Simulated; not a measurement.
# Pd6Hg2, a composed functional: a self-consistent calculation at fixed positions

Program: an electronic-structure code (development build), plane waves with its own PAW datasets. The cell is a known structure type with other elements put in, at an estimated volume. It was generated, and needn't be a real material.

## Input

Lengths are in Å, energies in eV and positions fractional. Keys for the starting density, mixing and convergence are left out.

```yaml
crystal:
  lattice:
    - [5.756676, 0.0, 0.0]
    - [-2.878338, 4.985434, 0.0]
    - [-2.878338, 1.661811, 5.3519]
  atoms:
    - { symbol: Pd, position: [0.07123, 0.58246, 0.24936] }
    - { symbol: Pd, position: [0.41754, 0.23941, 0.24936] }
    - { symbol: Pd, position: [0.76059, 0.92877, 0.24936] }
    - { symbol: Pd, position: [0.92877, 0.41754, 0.75064] }
    - { symbol: Pd, position: [0.58246, 0.76059, 0.75064] }
    - { symbol: Pd, position: [0.23941, 0.07123, 0.75064] }
    - { symbol: Hg, position: [0.16627, 0.83373, 0.49881] }
    - { symbol: Hg, position: [0.83373, 0.16627, 0.50119] }
kpoints:
  mp_grid: { grid: [4, 4, 4], shift: [0.0, 0.0, 0.5] }
magnetization:
  spin_polarized: false
scf:
  occupations: { method: fermi_dirac }
  lower_state_search: "off"
hamiltonian:
  pseudopotentials: { kind: paw }
  xc: { exchange: r2scan, correlation: pbesol }
basis:
  ecutwfc: 500
```

## Result

- Free energy: -69636.4783 eV per cell, -8704.5598 eV per atom (its zero depends on the PAW datasets)
- Energy extrapolated to zero smearing: -69636.3569 eV per cell
- Valence electrons: 148
- k-points at the start of the run: 12
- Spin: not polarised

Electrons near each atom are the smooth valence density's integral over a sphere (radii in Å: Pd 1.40, Hg 1.40). The spheres may overlap, only waves up to 11 Å⁻¹ are summed, and the values aren't ionic charges.

| Atom | Electrons |
|---|---|
| Pd 1 | 17.51 |
| Pd 2 | 17.51 |
| Pd 3 | 17.51 |
| Pd 4 | 17.51 |
| Pd 5 | 17.51 |
| Pd 6 | 17.51 |
| Hg 7 | 19.76 |
| Hg 8 | 19.76 |

Long-wave Fourier components of the smooth valence density, as its integral over the cell times exp(-iG·r), in electrons:

| h k l | d, Å | Re | Im |
|---|---|---|---|
| 0 0 1 | 5.352 | -33.7 | 0.00 |
| 0 1 0 | 4.761 | 19.4 | 0.00 |
| 1 0 0 | 4.761 | 19.4 | 0.00 |
| 1 -1 -1 | 4.761 | 19.4 | 0.00 |
| 0 1 1 | 4.235 | -17.4 | 0.00 |
| 1 0 -1 | 4.235 | -17.4 | 0.00 |
| 1 -1 0 | 4.235 | -17.4 | 0.00 |
| 0 1 -1 | 3.127 | -11.3 | 0.00 |
| 1 0 1 | 3.127 | -11.3 | 0.00 |
| 1 -1 -2 | 3.127 | -11.3 | 0.00 |
| 1 1 0 | 2.878 | -9.64 | 0.00 |
| 1 -2 -1 | 2.878 | -9.64 | 0.00 |
| 2 -1 -1 | 2.878 | -9.64 | 0.00 |
| 0 1 2 | 2.700 | 8.87 | 0.00 |

This state isn't known to be the ground state.
